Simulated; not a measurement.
# HGeGaCa, a composed functional: a self-consistent calculation at fixed positions

Program: an electronic-structure code (development build), plane waves with its own PAW datasets. The cell is a known structure type with other elements put in, at an estimated volume. It was generated, and needn't be a real material.

## Input

Lengths are in Å, energies in eV and positions fractional. Keys for the starting density, mixing and convergence are left out.

```yaml
crystal:
  lattice:
    - [4.117805, 0.0, 0.0]
    - [-2.058903, 3.566127, 0.0]
    - [0.0, 0.0, 4.79389]
  atoms:
    - { symbol: H, position: [0.6667, 0.3333, 0.925] }
    - { symbol: Ge, position: [0.3333, 0.6667, 0.4337] }
    - { symbol: Ga, position: [0.6667, 0.3333, 0.5568] }
    - { symbol: Ca, position: [0.0, 0.0, 0.0] }
kpoints:
  mp_grid: { grid: [3, 3, 3], shift: [0, 0, 0] }
magnetization:
  spin_polarized: false
scf:
  occupations: { method: fermi_dirac }
hamiltonian:
  pseudopotentials: { kind: paw }
  xc:
    exchange: pbe
    correlation: pbe
    exx: { coeff: 0.467, omega: 0.114 }
basis:
  ecutwfc: 420
```

## Result

The hybrid ran on the mesh above. Its free energy and density were then corrected to a 5×5×4 mesh, by adding the change that a PBE run showed between the two meshes.

- Free energy: -9917.0130 eV per cell, -2479.2532 eV per atom (its zero depends on the PAW datasets)
- Valence electrons: 38
- k-points at the start of the run: 10
- Spin: not polarised

Electrons near each atom are the smooth valence density's integral over a sphere (radii in Å: H 0.66, Ge 1.40, Ga 1.40, Ca 1.40). The spheres may overlap, only waves up to 11 Å⁻¹ are summed, and the values aren't ionic charges.

| Atom | Electrons |
|---|---|
| H 1 | 0.67 |
| Ge 2 | 13.12 |
| Ga 3 | 12.23 |
| Ca 4 | 8.38 |

Long-wave Fourier components of the smooth valence density, as its integral over the cell times exp(-iG·r), in electrons:

| h k l | d, Å | Re | Im |
|---|---|---|---|
| 0 0 1 | 4.794 | -12.9 | -0.60 |
| 0 1 0 | 3.566 | -4.42 | 0.02 |
| 1 0 0 | 3.566 | -4.42 | -0.02 |
| 1 -1 0 | 3.566 | -4.43 | 0.02 |
| 0 1 1 | 2.861 | 19.8 | -0.60 |
| 0 1 -1 | 2.861 | 7.18 | -1.03 |
| 1 0 1 | 2.861 | 7.18 | 1.03 |
| 1 0 -1 | 2.861 | 19.8 | 0.60 |
| 1 -1 1 | 2.861 | 19.7 | -0.60 |
| 1 -1 -1 | 2.861 | 7.19 | -1.03 |
| 0 0 2 | 2.397 | 16.5 | 1.44 |
| 1 1 0 | 2.059 | 18.7 | 0.00 |
| 1 -2 0 | 2.059 | 18.7 | 0.00 |
| 2 -1 0 | 2.059 | 18.7 | 0.00 |

This state isn't known to be the ground state.
